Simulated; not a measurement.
# Mo2S2Co2, r2SCAN: a self-consistent calculation at fixed positions

Program: an electronic-structure code (development build), plane waves with its own PAW datasets. The cell is disordered. It was generated, and needn't be a real material.

## Input

Lengths are in Å, energies in eV and positions fractional. Keys for the starting density, mixing and convergence are left out.

```yaml
crystal:
  lattice:
    - [6.39582, 0.309321, -0.192822]
    - [0.231947, 6.624963, -0.398577]
    - [-0.816507, -1.003284, 4.561853]
  atoms:
    - { symbol: Mo, position: [0.390191, 0.966273, 0.680168] }
    - { symbol: Mo, position: [0.583156, 0.473157, 0.794316] }
    - { symbol: S, position: [0.091813, 0.80234, 0.028773] }
    - { symbol: S, position: [0.826879, 0.707589, 0.448679] }
    - { symbol: Co, position: [0.821448, 0.179545, 0.249881] }
    - { symbol: Co, position: [0.217558, 0.387179, 0.157746] }
kpoints:
  mp_grid: { grid: [3, 3, 4], shift: [0.5, 0.5, 0.5] }
magnetization:
  spin_polarized: false
scf:
  occupations: { method: fermi_dirac }
  lower_state_search: "off"
hamiltonian:
  pseudopotentials: { kind: paw }
  xc: r2scan
basis:
  ecutwfc: 500
```

## Result

- Free energy: -21989.9504 eV per cell, -3664.9917 eV per atom (its zero depends on the PAW datasets)
- Energy extrapolated to zero smearing: -21989.6241 eV per cell
- Valence electrons: 74
- k-points at the start of the run: 18
- Spin: not polarised

Electrons near each atom are the smooth valence density's integral over a sphere (radii in Å: Mo 1.40, S 1.32, Co 1.39). The spheres may overlap, only waves up to 11 Å⁻¹ are summed, and the values aren't ionic charges.

| Atom | Electrons |
|---|---|
| Mo 1 | 11.85 |
| Mo 2 | 11.85 |
| S 3 | 4.91 |
| S 4 | 4.89 |
| Co 5 | 15.72 |
| Co 6 | 15.74 |

Long-wave Fourier components of the smooth valence density, as its integral over the cell times exp(-iG·r), in electrons:

| h k l | d, Å | Re | Im |
|---|---|---|---|
| 0 1 0 | 6.383 | -5.01 | -14.4 |
| 1 0 0 | 6.259 | -3.08 | -1.15 |
| 1 1 0 | 4.534 | 5.57 | 0.75 |
| 0 0 1 | 4.471 | 6.64 | -9.59 |
| 1 -1 0 | 4.407 | -1.27 | 5.98 |
| 0 1 -1 | 4.222 | 8.69 | -8.91 |
| 1 0 -1 | 4.031 | 1.08 | 15.5 |
| 1 1 -1 | 3.887 | -12.3 | 9.30 |
| 1 0 1 | 3.341 | 5.82 | -29.6 |
| 0 1 1 | 3.278 | -26.9 | -3.47 |
| 1 -1 1 | 3.210 | 32.1 | 7.28 |
| 0 2 0 | 3.191 | 3.75 | 9.04 |
| 2 0 0 | 3.130 | -14.7 | 5.63 |
| 1 -1 -1 | 3.071 | -20.6 | 3.64 |

This state isn't known to be the ground state.
